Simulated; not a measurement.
# Ag4Pd2, PBE: a self-consistent calculation at fixed positions

Program: an electronic-structure code (development build), plane waves with its own PAW datasets. The cell is a known structure type with other elements put in, at an estimated volume. It was generated, and needn't be a real material.

## Input

Lengths are in Å, energies in eV and positions fractional. Keys for the starting density, mixing and convergence are left out.

```yaml
crystal:
  lattice:
    - [3.52767196, 3.52767196, 0.0]
    - [5.29150795, 1.76383598, -4.5256586]
    - [1.76383598, 5.29150795, -4.5256586]
  atoms:
    - { symbol: Ag, position: [0.166, 0.167, 0.167] }
    - { symbol: Ag, position: [0.666, 0.667, 0.667] }
    - { symbol: Ag, position: [0.334, 0.333, 0.333] }
    - { symbol: Ag, position: [0.834, 0.833, 0.833] }
    - { symbol: Pd, position: [0.0, 0.0, 0.0] }
    - { symbol: Pd, position: [0.5, 0.5, 0.5] }
kpoints:
  mp_grid: { grid: [5, 4, 4], shift: [0.5, 0.5, 0.5] }
magnetization:
  spin_polarized: false
scf:
  occupations: { method: fermi_dirac }
hamiltonian:
  pseudopotentials: { kind: paw }
  xc: pbe
basis:
  ecutwfc: 420
```

## Result

- Free energy: -44307.7829 eV per cell, -7384.6305 eV per atom (its zero depends on the PAW datasets)
- Energy extrapolated to zero smearing: -44307.7513 eV per cell
- Valence electrons: 112
- k-points at the start of the run: 26
- Spin: not polarised

Electrons near each atom are the smooth valence density's integral over a sphere (radii in Å: Ag 1.40, Pd 1.40). The spheres may overlap, only waves up to 11 Å⁻¹ are summed, and the values aren't ionic charges.

| Atom | Electrons |
|---|---|
| Ag 1 | 17.99 |
| Ag 2 | 17.99 |
| Ag 3 | 17.99 |
| Ag 4 | 17.99 |
| Pd 5 | 17.08 |
| Pd 6 | 17.08 |

Long-wave Fourier components of the smooth valence density, as its integral over the cell times exp(-iG·r), in electrons:

| h k l | d, Å | Re | Im |
|---|---|---|---|
| 0 1 1 | 4.526 | -2.08 | 0.00 |
| 1 0 1 | 3.287 | -1.82 | 0.00 |
| 1 1 0 | 3.287 | -1.82 | 0.00 |
| 1 1 2 | 3.287 | -1.81 | 0.00 |
| 1 2 1 | 3.287 | -1.81 | 0.00 |
| 0 1 -1 | 2.494 | 62.8 | 0.00 |
| 2 2 2 | 2.494 | 62.8 | 0.00 |
| 1 0 -1 | 2.293 | 57.4 | 0.00 |
| 1 2 3 | 2.293 | 57.4 | 0.00 |
| 1 3 2 | 2.293 | 57.4 | 0.00 |
| 1 -1 0 | 2.293 | 57.4 | 0.00 |
| 0 2 2 | 2.263 | -1.65 | 0.00 |
| 0 0 2 | 2.185 | -2.08 | 0.00 |
| 0 2 0 | 2.185 | -2.08 | 0.00 |

This state isn't known to be the ground state.
